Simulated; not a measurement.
# ClPd3, r2SCAN: a self-consistent calculation at fixed positions

Program: an electronic-structure code (development build), plane waves with its own PAW datasets. The cell is a known structure type with other elements put in, then strained and with its atoms displaced. It was generated, and needn't be a real material.

## Input

Lengths are in Å, energies in eV and positions fractional. Keys for the starting density, mixing and convergence are left out.

```yaml
crystal:
  lattice:
    - [-0.0197, 3.978273, 0.056306]
    - [4.271513, -0.0197, -0.037241]
    - [2.163735, 1.922091, -4.377874]
  atoms:
    - { symbol: Cl, position: [0.014523, 0.023083, 0.988588] }
    - { symbol: Pd, position: [0.741602, 0.26894, 0.52184] }
    - { symbol: Pd, position: [0.235058, 0.787943, 0.482199] }
    - { symbol: Pd, position: [0.54658, 0.512928, 0.976502] }
kpoints:
  mp_grid: { grid: [5, 5, 4], shift: [0.5, 0.5, 0.5] }
magnetization:
  spin_polarized: false
scf:
  occupations: { method: fermi_dirac }
  lower_state_search: "off"
hamiltonian:
  pseudopotentials: { kind: paw }
  xc: r2scan
basis:
  ecutwfc: 500
```

## Result

- Free energy: -22039.1998 eV per cell, -5509.7999 eV per atom (its zero depends on the PAW datasets)
- Energy extrapolated to zero smearing: -22039.0850 eV per cell
- Valence electrons: 61
- k-points at the start of the run: 50
- Spin: not polarised

Electrons near each atom are the smooth valence density's integral over a sphere (radii in Å: Cl 1.28, Pd 1.40). The spheres may overlap, only waves up to 11 Å⁻¹ are summed, and the values aren't ionic charges.

| Atom | Electrons |
|---|---|
| Cl 1 | 6.11 |
| Pd 2 | 17.03 |
| Pd 3 | 17.03 |
| Pd 4 | 17.02 |

Long-wave Fourier components of the smooth valence density, as its integral over the cell times exp(-iG·r), in electrons:

| h k l | d, Å | Re | Im |
|---|---|---|---|
| 0 0 1 | 4.386 | -9.47 | 2.87 |
| 0 1 1 | 3.866 | -7.41 | -1.59 |
| 0 1 0 | 3.814 | -7.53 | 0.17 |
| 1 0 0 | 3.660 | -7.87 | 3.50 |
| 1 0 1 | 3.586 | -12.6 | 1.58 |
| 1 -1 0 | 2.924 | -7.54 | -7.93 |
| 1 1 1 | 2.897 | -8.13 | -0.43 |
| 1 -1 -1 | 2.469 | 30.4 | 1.62 |
| 0 1 2 | 2.432 | -10.5 | -1.32 |
| 1 1 0 | 2.426 | 30.3 | -6.06 |
| 1 1 2 | 2.409 | 30.2 | -3.39 |
| 1 -1 1 | 2.398 | 29.7 | 4.07 |
| 0 1 -1 | 2.394 | -10.3 | 2.23 |
| 1 0 -1 | 2.387 | -4.30 | 3.81 |

This state isn't known to be the ground state.
